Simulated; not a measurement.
# NaScTe2, revPBE: a self-consistent calculation at fixed positions

Program: an electronic-structure code (development build), plane waves with its own PAW datasets. The cell is strained, with displaced atoms. It was generated, and needn't be a real material.

## Input

Lengths are in Å, energies in eV and positions fractional. Keys for the starting density, mixing and convergence are left out.

```yaml
crystal:
  lattice:
    - [4.135902, -0.00839, -0.03175]
    - [-2.075217, 3.590303, -0.024353]
    - [-2.126865, 1.116915, 7.429376]
  atoms:
    - { symbol: Na, position: [0.981514, 0.950563, 0.044627] }
    - { symbol: Sc, position: [0.558245, 0.526083, 0.484468] }
    - { symbol: Te, position: [0.219059, 0.748636, 0.738504] }
    - { symbol: Te, position: [0.760965, 0.246339, 0.252526] }
kpoints:
  mp_grid: { grid: [5, 5, 3], shift: [0.5, 0.5, 0.5] }
magnetization:
  spin_polarized: false
scf:
  occupations: { method: cold, width: 0.0142 }
  lower_state_search: "off"
hamiltonian:
  pseudopotentials: { kind: paw }
  xc: revpbe
basis:
  ecutwfc: 420
```

## Result

- Free energy: -17603.9990 eV per cell, -4400.9998 eV per atom (its zero depends on the PAW datasets)
- Energy extrapolated to zero smearing: -17603.9990 eV per cell
- Valence electrons: 52
- k-points at the start of the run: 38
- Spin: not polarised

Electrons near each atom are the smooth valence density's integral over a sphere (radii in Å: Na 1.40, Sc 1.40, Te 1.40). The spheres may overlap, only waves up to 11 Å⁻¹ are summed, and the values aren't ionic charges.

| Atom | Electrons |
|---|---|
| Na 1 | 8.36 |
| Sc 2 | 9.40 |
| Te 3 | 14.18 |
| Te 4 | 14.31 |

Long-wave Fourier components of the smooth valence density, as its integral over the cell times exp(-iG·r), in electrons:

| h k l | d, Å | Re | Im |
|---|---|---|---|
| 0 0 1 | 7.425 | -2.96 | -3.26 |
| 0 0 2 | 3.712 | -8.93 | -3.69 |
| 0 1 0 | 3.552 | -0.14 | 3.31 |
| 1 -1 -1 | 3.545 | -1.80 | 2.66 |
| 1 0 0 | 3.517 | 3.23 | 3.57 |
| 1 0 -1 | 3.429 | -8.33 | -1.15 |
| 1 -1 0 | 3.414 | -7.13 | -3.75 |
| 0 1 1 | 3.391 | -7.01 | -1.18 |
| 0 1 -1 | 3.046 | 30.7 | 1.84 |
| 1 -1 -2 | 3.020 | 30.9 | -0.23 |
| 1 0 1 | 2.976 | 30.8 | -1.05 |
| 1 0 -2 | 2.822 | -0.75 | 7.27 |
| 1 -1 1 | 2.792 | 3.09 | -2.04 |
| 0 1 2 | 2.763 | 1.83 | -1.63 |

This state isn't known to be the ground state.
